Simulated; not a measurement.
# Rh4Sb4, PBE with spin-orbit coupling: a self-consistent calculation at fixed positions

Program: an electronic-structure code (development build), plane waves with its own PAW datasets. The cell matches entry 9008942 of the Crystallography Open Database, at 1.001 times its volume per atom.

## Input

Lengths are in Å, energies in eV and positions fractional. Keys for the starting density, mixing and convergence are left out.

```yaml
crystal:
  lattice:
    - [6.334227, 0.0, 0.0]
    - [0.0, 5.953153, 0.0]
    - [0.0, 0.0, 3.876751]
  atoms:
    - { symbol: Rh, position: [0.192, 0.01, 0.25], spin: 1, spin_axis: [0.0, 0.0, 1.0] }
    - { symbol: Rh, position: [0.808, 0.99, 0.75], spin: 1, spin_axis: [0.0, 0.0, 1.0] }
    - { symbol: Rh, position: [0.692, 0.49, 0.75], spin: 1, spin_axis: [0.0, 0.0, 1.0] }
    - { symbol: Rh, position: [0.308, 0.51, 0.25], spin: 1, spin_axis: [0.0, 0.0, 1.0] }
    - { symbol: Sb, position: [0.59, 0.195, 0.25] }
    - { symbol: Sb, position: [0.41, 0.805, 0.75] }
    - { symbol: Sb, position: [0.09, 0.305, 0.75] }
    - { symbol: Sb, position: [0.91, 0.695, 0.25] }
kpoints:
  mp_grid: { grid: [3, 3, 5], shift: [0.0, 0.0, 0.5] }
magnetization:
  noncollinear: true
  spin_orbit: true
scf:
  occupations: { method: fermi_dirac }
hamiltonian:
  pseudopotentials: { kind: paw_fr }
  xc: pbe
basis:
  ecutwfc: 420
```

## Result

- Free energy: -51570.0289 eV per cell, -6446.2536 eV per atom (its zero depends on the PAW datasets)
- Energy extrapolated to zero smearing: -51569.9692 eV per cell
- Valence electrons: 128
- k-points at the start of the run: 12
- Spin: spinor wavefunctions, with every site's spin moment under 0.01 μB

Electrons near each atom are the smooth valence density's integral over a sphere (radii in Å: Rh 1.40, Sb 1.40). The spheres may overlap, only waves up to 11 Å⁻¹ are summed, and the values aren't ionic charges.

| Atom | Electrons |
|---|---|
| Rh 1 | 16.45 |
| Rh 2 | 16.45 |
| Rh 3 | 16.45 |
| Rh 4 | 16.45 |
| Sb 5 | 13.29 |
| Sb 6 | 13.29 |
| Sb 7 | 13.29 |
| Sb 8 | 13.29 |

Long-wave Fourier components of the smooth valence density, as its integral over the cell times exp(-iG·r), in electrons:

| h k l | d, Å | Re | Im |
|---|---|---|---|
| 1 1 0 | 4.338 | 6.33 | 0.00 |
| 1 -1 0 | 4.338 | 6.33 | 0.00 |
| 1 0 1 | 3.307 | -22.8 | 0.00 |
| 1 0 -1 | 3.307 | 22.8 | 0.00 |
| 2 0 0 | 3.167 | -17.8 | 0.00 |
| 0 2 0 | 2.977 | 15.3 | 0.00 |
| 1 1 1 | 2.891 | 26.3 | 0.00 |
| 1 1 -1 | 2.891 | -26.3 | 0.00 |
| 1 -1 1 | 2.891 | -26.3 | 0.00 |
| 1 -1 -1 | 2.891 | 26.3 | 0.00 |
| 2 1 0 | 2.796 | -30.0 | 0.00 |
| 2 -1 0 | 2.796 | 30.0 | 0.00 |
| 1 2 0 | 2.694 | 6.50 | 0.00 |
| 1 -2 0 | 2.694 | -6.50 | 0.00 |

This state isn't known to be the ground state.
